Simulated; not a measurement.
# La4S2Fe4Sn2Se4, a composed functional: a self-consistent calculation at fixed positions

Program: an electronic-structure code (development build), plane waves with its own PAW datasets. The cell is a stack of two films. It was generated, and needn't be a real material.

## Input

Lengths are in Å, energies in eV and positions fractional. Keys for the starting density, mixing and convergence are left out.

```yaml
crystal:
  lattice:
    - [3.841334, -0.017621, 0.040287]
    - [-1.905404, -3.412329, -0.048351]
    - [0.309865, 0.250523, 28.925827]
  atoms:
    - { symbol: La, position: [0.740582, 0.505406, 0.553575] }
    - { symbol: La, position: [0.64176, 0.527257, 0.257426] }
    - { symbol: La, position: [0.686906, 0.546747, 0.387848] }
    - { symbol: La, position: [0.74385, 0.51263, 0.095815] }
    - { symbol: S, position: [0.098397, 0.211311, 0.470572] }
    - { symbol: S, position: [0.415152, 0.929157, 0.182505] }
    - { symbol: Fe, position: [0.018118, 0.201684, 0.033403] }
    - { symbol: Fe, position: [0.393691, 0.809974, 0.323626] }
    - { symbol: Fe, position: [0.988202, 0.130842, 0.32288] }
    - { symbol: Fe, position: [0.41579, 0.892234, 0.033394] }
    - { symbol: Sn, position: [0.897461, 0.855271, 0.692865] }
    - { symbol: Sn, position: [0.986671, 0.850593, 0.893251] }
    - { symbol: Se, position: [0.64444, 0.138986, 0.736575] }
    - { symbol: Se, position: [0.591928, 0.170597, 0.958071] }
    - { symbol: Se, position: [0.294408, 0.491719, 0.636064] }
    - { symbol: Se, position: [0.267801, 0.468355, 0.841718] }
kpoints:
  mp_grid: { grid: [5, 5, 1], shift: [0.0, 0.0, 0.0] }
magnetization:
  spin_polarized: false
scf:
  occupations: { method: gaussian, width: 0.1193 }
  lower_state_search: "off"
hamiltonian:
  pseudopotentials: { kind: paw }
  xc: { exchange: { b88: 0.35, pbe: 0.65 }, correlation: pbe }
basis:
  ecutwfc: 420
```

## Result

- Free energy: -78731.6993 eV per cell, -4920.7312 eV per atom (its zero depends on the PAW datasets)
- Energy extrapolated to zero smearing: -78731.6385 eV per cell
- Valence electrons: 212
- k-points at the start of the run: 13
- Spin: not polarised

Electrons near each atom are the smooth valence density's integral over a sphere (radii in Å: La 1.40, S 1.32, Fe 1.40, Sn 1.40, Se 1.40). The spheres may overlap, only waves up to 11 Å⁻¹ are summed, and the values aren't ionic charges.

| Atom | Electrons |
|---|---|
| La 1 | 8.17 |
| La 2 | 8.36 |
| La 3 | 8.34 |
| La 4 | 8.35 |
| S 5 | 5.19 |
| S 6 | 5.23 |
| Fe 7 | 16.16 |
| Fe 8 | 16.48 |
| Fe 9 | 16.40 |
| Fe 10 | 16.25 |
| Sn 11 | 12.54 |
| Sn 12 | 12.19 |
| Se 13 | 15.34 |
| Se 14 | 14.99 |
| Se 15 | 15.15 |
| Se 16 | 15.00 |

Long-wave Fourier components of the smooth valence density, as its integral over the cell times exp(-iG·r), in electrons:

| h k l | d, Å | Re | Im |
|---|---|---|---|
| 0 0 1 | 28.918 | 21.8 | 4.85 |
| 0 0 2 | 14.459 | -3.17 | 13.4 |
| 0 0 3 | 9.639 | 62.4 | -1.17 |
| 0 0 4 | 7.229 | -1.43 | -27.3 |
| 0 0 5 | 5.784 | -22.9 | -10.1 |
| 0 0 6 | 4.820 | 26.2 | -24.3 |
| 0 0 7 | 4.131 | 7.46 | -35.4 |
| 0 0 8 | 3.615 | -13.9 | 7.37 |
| 0 1 0 | 3.421 | 11.2 | -8.44 |
| 0 1 -1 | 3.404 | 13.5 | 0.05 |
| 0 1 1 | 3.390 | 27.2 | -18.4 |
| 1 0 0 | 3.362 | -6.93 | -1.05 |
| 1 0 1 | 3.344 | -4.10 | 0.38 |
| 0 1 -2 | 3.342 | 2.08 | -21.1 |

This state isn't known to be the ground state.
